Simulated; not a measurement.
# Tb2Mn2P2I2, r2SCAN: a self-consistent calculation at fixed positions

Program: an electronic-structure code (development build), plane waves with its own PAW datasets. The cell is a known structure type with other elements put in, at an estimated volume. It was generated, and needn't be a real material.

## Input

Lengths are in Å, energies in eV and positions fractional. Keys for the starting density, mixing and convergence are left out.

```yaml
crystal:
  lattice:
    - [4.527839, 0.0, 0.0]
    - [0.0, 4.527839, 0.0]
    - [0.0, 0.0, 10.058281]
  atoms:
    - { symbol: Tb, position: [0.5, 0.0, 0.16119] }
    - { symbol: Tb, position: [0.0, 0.5, 0.83881] }
    - { symbol: Mn, position: [0.0, 0.0, 0.5] }
    - { symbol: Mn, position: [0.5, 0.5, 0.5] }
    - { symbol: P, position: [0.0, 0.5, 0.3411] }
    - { symbol: P, position: [0.5, 0.0, 0.6589] }
    - { symbol: I, position: [0.0, 0.0, 0.0] }
    - { symbol: I, position: [0.5, 0.5, 0.0] }
kpoints:
  mp_grid: { grid: [4, 4, 2], shift: [0.0, 0.0, 0.5] }
magnetization:
  spin_polarized: false
scf:
  occupations: { method: gaussian, width: 0.0633 }
  lower_state_search: standard
hamiltonian:
  pseudopotentials: { kind: paw }
  xc: r2scan
basis:
  ecutwfc: 500
```

## Result

- Free energy: -44280.4076 eV per cell, -5535.0510 eV per atom (its zero depends on the PAW datasets)
- Energy extrapolated to zero smearing: -44280.3770 eV per cell
- Valence electrons: 112
- k-points at the start of the run: 16 (the crystal's symmetry wasn't imposed)
- Spin: not polarised

Electrons near each atom are the smooth valence density's integral over a sphere (radii in Å: Tb 1.40, Mn 1.40, P 1.39, I 1.40). The spheres may overlap, only waves up to 11 Å⁻¹ are summed, and the values aren't ionic charges.

| Atom | Electrons |
|---|---|
| Tb 1 | 17.02 |
| Tb 2 | 17.02 |
| Mn 3 | 13.88 |
| Mn 4 | 13.88 |
| P 5 | 4.17 |
| P 6 | 4.17 |
| I 7 | 15.51 |
| I 8 | 15.51 |

Long-wave Fourier components of the smooth valence density, as its integral over the cell times exp(-iG·r), in electrons:

| h k l | d, Å | Re | Im |
|---|---|---|---|
| 0 0 1 | 10.058 | 17.2 | 0.00 |
| 0 0 2 | 5.029 | 37.1 | 0.00 |
| 0 1 1 | 4.129 | 0.00 | -18.9 |
| 0 1 -1 | 4.129 | 0.00 | 18.9 |
| 1 0 1 | 4.129 | 0.00 | 18.9 |
| 1 0 -1 | 4.129 | 0.00 | -18.9 |
| 0 1 2 | 3.365 | 0.00 | -26.7 |
| 0 1 -2 | 3.365 | 0.00 | 26.7 |
| 1 0 2 | 3.365 | 0.00 | 26.8 |
| 1 0 -2 | 3.365 | 0.00 | -26.8 |
| 0 0 3 | 3.353 | -20.5 | 0.00 |
| 1 1 0 | 3.202 | 14.4 | 0.00 |
| 1 -1 0 | 3.202 | 14.4 | 0.00 |
| 1 1 1 | 3.051 | -10.9 | 0.00 |

This state isn't known to be the ground state.
